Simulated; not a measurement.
# Ru2F6, r2SCAN with spin-orbit coupling: a self-consistent calculation at fixed positions

Program: an electronic-structure code (development build), plane waves with its own PAW datasets. The cell is strained, with displaced atoms. It was generated, and needn't be a real material.

## Input

Lengths are in Å, energies in eV and positions fractional. Keys for the starting density, mixing and convergence are left out.

```yaml
crystal:
  lattice:
    - [-0.092385, -2.968965, 4.067826]
    - [2.376901, -1.598746, -4.038693]
    - [2.972355, 1.563629, 3.893077]
  atoms:
    - { symbol: Ru, position: [0.997063, 0.977593, 0.985166], spin: 2, spin_axis: [-0.01834, -0.58944, 0.8076] }
    - { symbol: Ru, position: [0.46173, 0.485226, 0.512583], spin: 2, spin_axis: [-0.01834, -0.58944, 0.8076] }
    - { symbol: F, position: [0.380263, 0.910914, 0.745331] }
    - { symbol: F, position: [0.139793, 0.27858, 0.731888] }
    - { symbol: F, position: [0.726929, 0.553326, 0.756339] }
    - { symbol: F, position: [0.591594, 0.11952, 0.286509] }
    - { symbol: F, position: [0.914702, 0.790356, 0.262167] }
    - { symbol: F, position: [0.247351, 0.419921, 0.251452] }
kpoints:
  mp_grid: { grid: [4, 4, 4], shift: [0.5, 0.5, 0.5] }
magnetization:
  noncollinear: true
  spin_orbit: true
scf:
  occupations: { method: fermi_dirac, width: 0.0385 }
hamiltonian:
  pseudopotentials: { kind: paw_fr }
  xc: r2scan
basis:
  ecutwfc: 500
```

## Result

- Free energy: -16622.2285 eV per cell, -2077.7786 eV per atom (its zero depends on the PAW datasets)
- Energy extrapolated to zero smearing: -16622.2281 eV per cell
- Valence electrons: 74
- k-points at the start of the run: 64
- Spin: spinor wavefunctions
- Total spin moment of the cell: about (0.0, -1.2, 1.6) μB

Electrons near each atom are the smooth valence density's integral over a sphere (radii in Å: Ru 1.40, F 0.96). The spheres may overlap, only waves up to 11 Å⁻¹ are summed, and the values aren't ionic charges. The spin moments are the program's own, under a smooth weight round each atom that overlaps its neighbours', so an atom can show some of a neighbour's spin and they needn't add up to the total.

| Atom | Electrons | Spin moment (x, y, z), μB |
|---|---|---|
| Ru 1 | 15.43 | -0.01, -0.39, 0.54 |
| Ru 2 | 16.08 | -0.01, -0.46, 0.62 |
| F 3 | 6.77 | -0.01, -0.07, 0.09 |
| F 4 | 6.94 | -0.01, -0.16, 0.21 |
| F 5 | 6.75 | 0.00, -0.05, 0.07 |
| F 6 | 6.76 | 0.00, -0.05, 0.06 |
| F 7 | 6.79 | 0.00, -0.09, 0.13 |
| F 8 | 6.77 | 0.00, -0.07, 0.10 |

Long-wave Fourier components of the smooth valence density, as its integral over the cell times exp(-iG·r), in electrons:

| h k l | d, Å | Re | Im |
|---|---|---|---|
| 0 0 1 | 4.451 | -2.61 | 2.17 |
| 1 0 0 | 4.263 | -0.96 | -5.11 |
| 0 1 0 | 4.154 | -1.07 | -1.39 |
| 1 -1 1 | 4.003 | 2.97 | -1.89 |
| 1 -1 0 | 3.715 | 23.7 | -1.62 |
| 0 1 -1 | 3.622 | 20.7 | 5.71 |
| 1 0 1 | 3.600 | 24.7 | 1.15 |
| 1 0 -1 | 2.733 | 14.8 | 3.60 |
| 0 1 1 | 2.667 | 15.2 | 1.24 |
| 1 -1 2 | 2.554 | 16.4 | 0.09 |
| 1 1 0 | 2.553 | 4.17 | 5.74 |
| 2 -1 1 | 2.511 | 1.71 | 1.09 |
| 1 -2 1 | 2.473 | -1.05 | -3.40 |
| 1 -1 -1 | 2.335 | -0.72 | -3.00 |

This state isn't known to be the ground state.
